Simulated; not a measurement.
# LiAu2In, PBE: a self-consistent calculation at fixed positions

Program: an electronic-structure code (development build), plane waves with its own PAW datasets. The cell is a known structure type with other elements put in, then strained and with its atoms displaced. It was generated, and needn't be a real material.

## Input

Lengths are in Å, energies in eV and positions fractional. Keys for the starting density, mixing and convergence are left out.

```yaml
crystal:
  lattice:
    - [-0.001588, 3.244032, 3.21942]
    - [3.23132, 0.000607, 3.217225]
    - [3.198196, 3.208713, 0.033731]
  atoms:
    - { symbol: Li, position: [0.479647, 0.463251, 0.605642] }
    - { symbol: Au, position: [0.18964, 0.274289, 0.219399] }
    - { symbol: Au, position: [0.770734, 0.803127, 0.632028] }
    - { symbol: In, position: [0.002107, 0.98994, 0.005596] }
kpoints:
  mp_grid: { grid: [5, 5, 5], shift: [0.0, 0.5, 0.5] }
magnetization:
  spin_polarized: false
scf:
  occupations: { method: gaussian, width: 0.0448 }
  lower_state_search: "off"
hamiltonian:
  pseudopotentials: { kind: paw }
  xc: pbe
basis:
  ecutwfc: 420
```

## Result

- Free energy: -32101.1015 eV per cell, -8025.2754 eV per atom (its zero depends on the PAW datasets)
- Energy extrapolated to zero smearing: -32101.1005 eV per cell
- Valence electrons: 54
- k-points at the start of the run: 63
- Spin: not polarised

Electrons near each atom are the smooth valence density's integral over a sphere (radii in Å: Li 1.40, Au 1.40, In 1.40). The spheres may overlap, only waves up to 11 Å⁻¹ are summed, and the values aren't ionic charges.

| Atom | Electrons |
|---|---|
| Li 1 | 3.26 |
| Au 2 | 17.99 |
| Au 3 | 18.07 |
| In 4 | 11.88 |

Long-wave Fourier components of the smooth valence density, as its integral over the cell times exp(-iG·r), in electrons:

| h k l | d, Å | Re | Im |
|---|---|---|---|
| 1 0 0 | 3.726 | 13.7 | 0.47 |
| 1 1 1 | 3.724 | 5.04 | 0.12 |
| 0 1 0 | 3.723 | 9.22 | -0.54 |
| 0 0 1 | 3.672 | 0.56 | -2.34 |
| 1 0 1 | 3.226 | -10.9 | -15.4 |
| 0 1 1 | 3.215 | -14.0 | -6.06 |
| 1 1 0 | 3.201 | -13.3 | 3.89 |
| 1 -1 0 | 2.290 | 23.2 | 5.54 |
| 2 1 1 | 2.285 | 21.8 | 7.17 |
| 1 2 1 | 2.280 | 24.1 | 2.10 |
| 1 1 2 | 2.265 | 17.8 | 10.7 |
| 0 1 -1 | 2.260 | 18.5 | -8.58 |
| 1 0 -1 | 2.257 | 20.4 | -3.70 |
| 2 0 1 | 1.953 | 0.89 | -1.78 |

This state isn't known to be the ground state.
